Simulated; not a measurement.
# NaF6P, PBE: a self-consistent calculation at fixed positions

Program: an electronic-structure code (development build), plane waves with its own PAW datasets. The cell is strained, with displaced atoms. It was generated, and needn't be a real material.

## Input

Lengths are in Å, energies in eV and positions fractional. Keys for the starting density, mixing and convergence are left out.

```yaml
crystal:
  lattice:
    - [-0.038445, 3.923927, 3.946996]
    - [3.89529, -0.031548, 3.940099]
    - [3.729573, 3.751313, 0.134168]
  atoms:
    - { symbol: Na, position: [0.498682, 0.487355, 0.51666] }
    - { symbol: F, position: [0.821144, 0.254021, 0.167481] }
    - { symbol: F, position: [0.214844, 0.811176, 0.184276] }
    - { symbol: F, position: [0.228753, 0.763708, 0.809953] }
    - { symbol: F, position: [0.761938, 0.186013, 0.802626] }
    - { symbol: F, position: [0.253078, 0.208448, 0.790924] }
    - { symbol: F, position: [0.820717, 0.808206, 0.194114] }
    - { symbol: P, position: [0.034708, 0.025345, 0.971516] }
kpoints:
  mp_grid: { grid: [4, 4, 4], shift: [0.0, 0.5, 0.5] }
magnetization:
  spin_polarized: false
scf:
  occupations: { method: fermi_dirac }
  lower_state_search: "off"
hamiltonian:
  pseudopotentials: { kind: paw }
  xc: pbe
basis:
  ecutwfc: 420
```

## Result

- Free energy: -7095.3402 eV per cell, -886.9175 eV per atom (its zero depends on the PAW datasets)
- Energy extrapolated to zero smearing: -7095.3402 eV per cell
- Valence electrons: 56
- k-points at the start of the run: 32
- Spin: not polarised

Electrons near each atom are the smooth valence density's integral over a sphere (radii in Å: Na 1.40, F 0.96, P 1.39). The spheres may overlap, only waves up to 11 Å⁻¹ are summed, and the values aren't ionic charges.

| Atom | Electrons |
|---|---|
| Na 1 | 8.53 |
| F 2 | 6.82 |
| F 3 | 6.94 |
| F 4 | 6.81 |
| F 5 | 6.74 |
| F 6 | 6.87 |
| F 7 | 6.83 |
| P 8 | 10.50 |

Long-wave Fourier components of the smooth valence density, as its integral over the cell times exp(-iG·r), in electrons:

| h k l | d, Å | Re | Im |
|---|---|---|---|
| 1 0 0 | 4.532 | 3.10 | -1.55 |
| 0 1 0 | 4.522 | 4.24 | -1.09 |
| 1 1 1 | 4.470 | 1.66 | -1.05 |
| 0 0 1 | 4.268 | 8.69 | 1.89 |
| 1 1 0 | 3.873 | 22.4 | 1.31 |
| 1 0 1 | 3.847 | 22.6 | -5.25 |
| 0 1 1 | 3.826 | 22.7 | 0.21 |
| 1 -1 0 | 2.789 | -1.04 | -2.00 |
| 2 1 1 | 2.783 | -0.98 | -1.25 |
| 1 2 1 | 2.770 | -1.15 | 5.90 |
| 0 1 -1 | 2.679 | 0.86 | 0.78 |
| 1 0 -1 | 2.676 | 1.35 | 4.80 |
| 1 1 2 | 2.642 | 0.29 | -3.64 |
| 2 0 1 | 2.373 | -8.72 | -1.58 |

This state isn't known to be the ground state.
